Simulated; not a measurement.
# Ba2O6MnW, a composed functional: a self-consistent calculation at fixed positions

Program: an electronic-structure code (development build), plane waves with its own PAW datasets. The cell is strained, with displaced atoms. It was generated, and needn't be a real material.

## Input

Lengths are in Å, energies in eV and positions fractional. Keys for the starting density, mixing and convergence are left out.

```yaml
crystal:
  lattice:
    - [0.008944, 4.024533, 4.003444]
    - [3.999048, 0.008261, 4.004127]
    - [4.000219, 4.026388, 0.007089]
  atoms:
    - { symbol: Ba, position: [0.242666, 0.259606, 0.234339] }
    - { symbol: Ba, position: [0.764705, 0.741348, 0.749685] }
    - { symbol: O, position: [0.742189, 0.251845, 0.247414] }
    - { symbol: O, position: [0.256329, 0.735951, 0.264289] }
    - { symbol: O, position: [0.267453, 0.708793, 0.763933] }
    - { symbol: O, position: [0.768277, 0.225335, 0.758014] }
    - { symbol: O, position: [0.249943, 0.23543, 0.76361] }
    - { symbol: O, position: [0.735967, 0.764338, 0.255062] }
    - { symbol: Mn, position: [0.006213, 0.998581, 0.008881] }
    - { symbol: W, position: [0.485013, 0.516524, 0.513979] }
kpoints:
  mp_grid: { grid: [2, 2, 2], shift: [0, 0, 0] }
magnetization:
  spin_polarized: false
scf:
  occupations: { method: fermi_dirac, width: 0.0772 }
hamiltonian:
  pseudopotentials: { kind: paw }
  xc: { exchange: pbe, correlation: pbe, exx: { coeff: 0.05 } }
basis:
  ecutwfc: 420
```

## Result

The hybrid ran on the mesh above. Its free energy and density were then corrected to a 4×4×4 mesh, by adding the change that a PBE run showed between the two meshes.

- Free energy: -29595.4338 eV per cell, -2959.5434 eV per atom (its zero depends on the PAW datasets)
- Valence electrons: 85
- k-points at the start of the run: 8
- Spin: not polarised

Electrons near each atom are the smooth valence density's integral over a sphere (radii in Å: Ba 1.40, O 0.95, Mn 1.40, W 1.40). The spheres may overlap, only waves up to 11 Å⁻¹ are summed, and the values aren't ionic charges.

| Atom | Electrons |
|---|---|
| Ba 1 | 7.45 |
| Ba 2 | 7.44 |
| O 3 | 5.68 |
| O 4 | 5.74 |
| O 5 | 5.84 |
| O 6 | 5.68 |
| O 7 | 5.72 |
| O 8 | 5.71 |
| Mn 9 | 15.16 |
| W 10 | 13.20 |

Long-wave Fourier components of the smooth valence density, as the integral over the cell of the density times exp(-iG·r), in electrons:

| h k l | d, Å | Re | Im |
|---|---|---|---|
| 1 1 1 | 4.635 | 1.66 | -0.17 |
| 0 0 1 | 4.624 | 3.63 | 0.15 |
| 0 1 0 | 4.622 | 1.65 | 0.87 |
| 1 0 0 | 4.621 | 2.35 | -1.37 |
| 1 0 1 | 4.021 | 20.9 | -0.65 |
| 1 1 0 | 4.000 | 20.8 | 0.78 |
| 0 1 1 | 3.995 | 20.8 | -3.79 |
| 2 1 1 | 2.838 | 14.0 | -0.39 |
| 1 1 2 | 2.838 | 13.9 | -2.20 |
| 0 1 -1 | 2.834 | 14.0 | -0.63 |
| 1 -1 0 | 2.831 | 14.3 | 4.13 |
| 1 2 1 | 2.829 | 14.2 | -2.62 |
| 1 0 -1 | 2.824 | 14.0 | -0.06 |
| 2 1 2 | 2.425 | 4.66 | -1.09 |

This state isn't known to be the ground state. Spin polarisation was switched off, and a magnetic state may lie much lower.
